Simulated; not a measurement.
# La2PMoO6, r2SCAN: a self-consistent calculation at fixed positions

Program: an electronic-structure code (development build), plane waves with its own PAW datasets. The cell is a known structure type with other elements put in, then strained and with its atoms displaced. It was generated, and needn't be a real material.

## Input

Lengths are in Å, energies in eV and positions fractional. Keys for the starting density, mixing and convergence are left out.

```yaml
crystal:
  lattice:
    - [-0.007254, 4.005667, 3.997992]
    - [3.992173, 0.004457, 3.986282]
    - [3.987122, 3.988906, 0.009508]
  atoms:
    - { symbol: La, position: [0.232775, 0.258329, 0.237061] }
    - { symbol: La, position: [0.740077, 0.746566, 0.795801] }
    - { symbol: P, position: [0.496249, 0.521655, 0.495205] }
    - { symbol: Mo, position: [0.969335, 0.998671, 0.005763] }
    - { symbol: O, position: [0.735293, 0.227838, 0.265538] }
    - { symbol: O, position: [0.23844, 0.7491, 0.277354] }
    - { symbol: O, position: [0.272083, 0.753659, 0.77893] }
    - { symbol: O, position: [0.782352, 0.246637, 0.746286] }
    - { symbol: O, position: [0.239933, 0.233763, 0.744436] }
    - { symbol: O, position: [0.712457, 0.762207, 0.246999] }
kpoints:
  mp_grid: { grid: [4, 4, 4], shift: [0.0, 0.0, 0.5] }
magnetization:
  spin_polarized: false
scf:
  occupations: { method: fermi_dirac }
  lower_state_search: "off"
hamiltonian:
  pseudopotentials: { kind: paw }
  xc: r2scan
basis:
  ecutwfc: 500
```

## Result

- Free energy: -21673.4188 eV per cell, -2167.3419 eV per atom (its zero depends on the PAW datasets)
- Energy extrapolated to zero smearing: -21673.3192 eV per cell
- Valence electrons: 77
- k-points at the start of the run: 32
- Spin: not polarised

Electrons near each atom are the smooth valence density's integral over a sphere (radii in Å: La 1.40, P 1.39, Mo 1.40, O 0.95). The spheres may overlap, only waves up to 11 Å⁻¹ are summed, and the values aren't ionic charges.

| Atom | Electrons |
|---|---|
| La 1 | 8.10 |
| La 2 | 8.13 |
| P 3 | 5.07 |
| Mo 4 | 13.86 |
| O 5 | 5.74 |
| O 6 | 5.73 |
| O 7 | 5.76 |
| O 8 | 5.83 |
| O 9 | 5.70 |
| O 10 | 5.83 |

Long-wave Fourier components of the smooth valence density, as its integral over the cell times exp(-iG·r), in electrons:

| h k l | d, Å | Re | Im |
|---|---|---|---|
| 1 0 0 | 4.623 | 6.91 | 1.70 |
| 1 1 1 | 4.612 | 8.03 | 1.66 |
| 0 1 0 | 4.605 | 8.92 | 0.46 |
| 0 0 1 | 4.597 | 9.27 | -0.57 |
| 1 0 1 | 3.995 | 10.7 | 3.41 |
| 0 1 1 | 3.993 | 11.0 | 1.51 |
| 1 1 0 | 3.987 | 10.4 | -0.95 |
| 2 1 1 | 2.830 | 6.68 | 0.50 |
| 1 -1 0 | 2.829 | 6.93 | 4.80 |
| 1 0 -1 | 2.822 | 6.71 | 1.05 |
| 1 2 1 | 2.821 | 7.37 | -1.72 |
| 1 1 2 | 2.820 | 7.02 | 5.52 |
| 0 1 -1 | 2.815 | 6.79 | 1.94 |
| 2 0 1 | 2.414 | -1.06 | 2.26 |

This state isn't known to be the ground state.
